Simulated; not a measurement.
# Mg2Ba2Si2, a composed functional: a self-consistent calculation at fixed positions

Program: an electronic-structure code (development build), plane waves with its own PAW datasets. The cell is strained, with displaced atoms. It was generated, and needn't be a real material.

## Input

Lengths are in Å, energies in eV and positions fractional. Keys for the starting density, mixing and convergence are left out.

```yaml
crystal:
  lattice:
    - [4.56762, -0.041439, 0.01786]
    - [-0.041439, 4.574527, 0.075331]
    - [0.030491, 0.128602, 8.013121]
  atoms:
    - { symbol: Mg, position: [0.000699, 0.004999, 0.997324] }
    - { symbol: Mg, position: [0.519142, 0.508232, 0.000763] }
    - { symbol: Ba, position: [0.481995, 0.992435, 0.671113] }
    - { symbol: Ba, position: [0.010884, 0.5107, 0.335394] }
    - { symbol: Si, position: [0.506883, 0.998818, 0.227635] }
    - { symbol: Si, position: [0.001099, 0.512658, 0.80401] }
kpoints:
  mp_grid: { grid: [4, 4, 3], shift: [0.0, 0.0, 0.0] }
magnetization:
  spin_polarized: false
scf:
  occupations: { method: fermi_dirac, width: 0.0776 }
  lower_state_search: "off"
hamiltonian:
  pseudopotentials: { kind: paw }
  xc: { exchange: { rpbe: 0.11, pbe: 0.89 }, correlation: lyp }
basis:
  ecutwfc: 420
```

## Result

- Free energy: -17017.0399 eV per cell, -2836.1733 eV per atom (its zero depends on the PAW datasets)
- Energy extrapolated to zero smearing: -17017.0317 eV per cell
- Valence electrons: 48
- k-points at the start of the run: 26
- Spin: not polarised

Electrons near each atom are the smooth valence density's integral over a sphere (radii in Å: Mg 1.40, Ba 1.40, Si 1.40). The spheres may overlap, only waves up to 11 Å⁻¹ are summed, and the values aren't ionic charges.

| Atom | Electrons |
|---|---|
| Mg 1 | 8.98 |
| Mg 2 | 8.98 |
| Ba 3 | 7.40 |
| Ba 4 | 7.40 |
| Si 5 | 3.19 |
| Si 6 | 3.27 |

Long-wave Fourier components of the smooth valence density, as the integral over the cell of the density times exp(-iG·r), in electrons:

| h k l | d, Å | Re | Im |
|---|---|---|---|
| 0 0 1 | 8.010 | 12.2 | 0.09 |
| 0 1 0 | 4.572 | 0.01 | 1.10 |
| 1 0 0 | 4.567 | 0.10 | -0.02 |
| 0 1 1 | 4.028 | -0.29 | 4.99 |
| 0 0 2 | 4.005 | 6.62 | 1.20 |
| 1 0 1 | 3.981 | 0.60 | -3.27 |
| 1 0 -1 | 3.954 | -0.04 | 6.01 |
| 0 1 -1 | 3.916 | -0.16 | -5.04 |
| 1 -1 0 | 3.261 | 3.95 | -0.59 |
| 1 1 0 | 3.202 | 4.22 | -1.44 |
| 0 1 2 | 3.062 | -0.58 | -7.03 |
| 1 -1 -1 | 3.039 | 17.0 | -0.26 |
| 1 0 2 | 3.023 | 0.39 | 8.43 |
| 1 1 1 | 3.003 | 17.9 | -1.36 |

This state isn't known to be the ground state.
